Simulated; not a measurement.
# O6P2Na4B2, r2SCAN: a self-consistent calculation at fixed positions

Program: an electronic-structure code (development build), plane waves with its own PAW datasets. The cell is a known structure type with other elements put in, at an estimated volume. It was generated, and needn't be a real material.

## Input

Lengths are in Å, energies in eV and positions fractional. Keys for the starting density, mixing and convergence are left out.

```yaml
crystal:
  lattice:
    - [5.638297, 0.0, 0.0]
    - [0.0, 5.221837, 0.0]
    - [0.0, 0.0, 5.101404]
  atoms:
    - { symbol: O, position: [0.25, 0.9589, 0.6551] }
    - { symbol: O, position: [0.25, 0.5411, 0.6551] }
    - { symbol: O, position: [0.75, 0.0411, 0.3449] }
    - { symbol: O, position: [0.75, 0.4589, 0.3449] }
    - { symbol: P, position: [0.75, 0.75, 0.887] }
    - { symbol: P, position: [0.25, 0.25, 0.113] }
    - { symbol: O, position: [0.25, 0.75, 0.034] }
    - { symbol: O, position: [0.75, 0.25, 0.966] }
    - { symbol: Na, position: [0.4818, 0.75, 0.3632] }
    - { symbol: Na, position: [0.0182, 0.75, 0.3632] }
    - { symbol: Na, position: [0.9818, 0.25, 0.6368] }
    - { symbol: Na, position: [0.5182, 0.25, 0.6368] }
    - { symbol: B, position: [0.25, 0.75, 0.787] }
    - { symbol: B, position: [0.75, 0.25, 0.213] }
kpoints:
  mp_grid: { grid: [3, 4, 4], shift: [0.0, 0.5, 0.0] }
magnetization:
  spin_polarized: false
scf:
  occupations: { method: fermi_dirac }
  lower_state_search: "off"
hamiltonian:
  pseudopotentials: { kind: paw }
  xc: r2scan
basis:
  ecutwfc: 500
```

## Result

- Free energy: -11196.3266 eV per cell, -799.7376 eV per atom (its zero depends on the PAW datasets)
- Energy extrapolated to zero smearing: -11196.2290 eV per cell
- Valence electrons: 88
- k-points at the start of the run: 12
- Spin: not polarised

Electrons near each atom are the smooth valence density's integral over a sphere (radii in Å: O 0.95, P 1.39, Na 1.40, B 1.15). The spheres may overlap, only waves up to 11 Å⁻¹ are summed, and the values aren't ionic charges.

| Atom | Electrons |
|---|---|
| O 1 | 5.98 |
| O 2 | 5.98 |
| O 3 | 5.98 |
| O 4 | 5.98 |
| P 5 | 3.79 |
| P 6 | 3.79 |
| O 7 | 5.92 |
| O 8 | 5.92 |
| Na 9 | 8.85 |
| Na 10 | 8.85 |
| Na 11 | 8.85 |
| Na 12 | 8.85 |
| B 13 | 6.88 |
| B 14 | 6.88 |

Long-wave Fourier components of the smooth valence density, as its integral over the cell times exp(-iG·r), in electrons:

| h k l | d, Å | Re | Im |
|---|---|---|---|
| 0 0 1 | 5.101 | -16.2 | 0.00 |
| 1 1 0 | 3.831 | 17.0 | 0.00 |
| 1 -1 0 | 3.831 | -17.0 | 0.00 |
| 1 0 1 | 3.783 | 12.3 | 0.00 |
| 1 0 -1 | 3.783 | -12.3 | 0.00 |
| 0 1 1 | 3.649 | 13.6 | 0.00 |
| 0 1 -1 | 3.649 | -13.6 | 0.00 |
| 1 1 1 | 3.063 | 2.27 | 0.00 |
| 1 1 -1 | 3.063 | 2.27 | 0.00 |
| 1 -1 1 | 3.063 | -2.27 | 0.00 |
| 1 -1 -1 | 3.063 | -2.27 | 0.00 |
| 2 0 0 | 2.819 | -5.47 | 0.00 |
| 0 2 0 | 2.611 | -23.4 | 0.00 |
| 0 0 2 | 2.551 | -3.72 | 0.00 |

This state isn't known to be the ground state.
